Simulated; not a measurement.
# Nb3Si6, a composed functional: a self-consistent calculation at fixed positions

Program: an electronic-structure code (development build), plane waves with its own PAW datasets. The cell matches entry 1532204 of the Crystallography Open Database, at 1.035 times its volume per atom.

## Input

Lengths are in Å, energies in eV and positions fractional. Keys for the starting density, mixing and convergence are left out.

```yaml
crystal:
  lattice:
    - [4.85207945, 0.0, 0.0]
    - [-2.42603973, 4.20202379, 0.0]
    - [0.0, 0.0, 6.66743723]
  atoms:
    - { symbol: Nb, position: [0.5, 0.0, 0.5] }
    - { symbol: Nb, position: [0.5, 0.5, 0.83333] }
    - { symbol: Nb, position: [0.0, 0.5, 0.16667] }
    - { symbol: Si, position: [0.15926, 0.31852, 0.5] }
    - { symbol: Si, position: [0.84074, 0.15926, 0.83333] }
    - { symbol: Si, position: [0.68148, 0.84074, 0.16667] }
    - { symbol: Si, position: [0.84074, 0.68148, 0.5] }
    - { symbol: Si, position: [0.15926, 0.84074, 0.83333] }
    - { symbol: Si, position: [0.31852, 0.15926, 0.16667] }
kpoints:
  mp_grid: { grid: [4, 4, 3], shift: [0.0, 0.0, 0.5] }
magnetization:
  spin_polarized: false
scf:
  occupations: { method: fermi_dirac }
  lower_state_search: "off"
hamiltonian:
  pseudopotentials: { kind: paw }
  xc: { exchange: r2scan, correlation: pbe }
basis:
  ecutwfc: 500
```

## Result

- Free energy: -17528.4820 eV per cell, -1947.6091 eV per atom (its zero depends on the PAW datasets)
- Energy extrapolated to zero smearing: -17528.4542 eV per cell
- Valence electrons: 63
- k-points at the start of the run: 8
- Spin: not polarised

Electrons near each atom are the smooth valence density's integral over a sphere (radii in Å: Nb 1.40, Si 1.40). The spheres may overlap, only waves up to 11 Å⁻¹ are summed, and the values aren't ionic charges.

| Atom | Electrons |
|---|---|
| Nb 1 | 11.48 |
| Nb 2 | 11.48 |
| Nb 3 | 11.48 |
| Si 4 | 3.57 |
| Si 5 | 3.57 |
| Si 6 | 3.57 |
| Si 7 | 3.57 |
| Si 8 | 3.57 |
| Si 9 | 3.57 |

Long-wave Fourier components of the smooth valence density, as its integral over the cell times exp(-iG·r), in electrons:

| h k l | d, Å | Re | Im |
|---|---|---|---|
| 0 1 0 | 4.202 | -6.33 | 0.00 |
| 1 0 0 | 4.202 | -6.33 | 0.00 |
| 1 -1 0 | 4.202 | -6.33 | 0.00 |
| 0 1 1 | 3.555 | -13.1 | 0.00 |
| 0 1 -1 | 3.555 | -13.1 | 0.00 |
| 1 0 1 | 3.555 | 6.53 | -11.3 |
| 1 0 -1 | 3.555 | 6.53 | 11.3 |
| 1 -1 1 | 3.555 | 6.53 | 11.3 |
| 1 -1 -1 | 3.555 | 6.53 | -11.3 |
| 0 1 2 | 2.612 | 10.1 | 0.00 |
| 0 1 -2 | 2.612 | 10.1 | 0.00 |
| 1 0 2 | 2.612 | -5.07 | -8.78 |
| 1 0 -2 | 2.612 | -5.07 | 8.78 |
| 1 -1 2 | 2.612 | -5.07 | 8.78 |

This state isn't known to be the ground state.
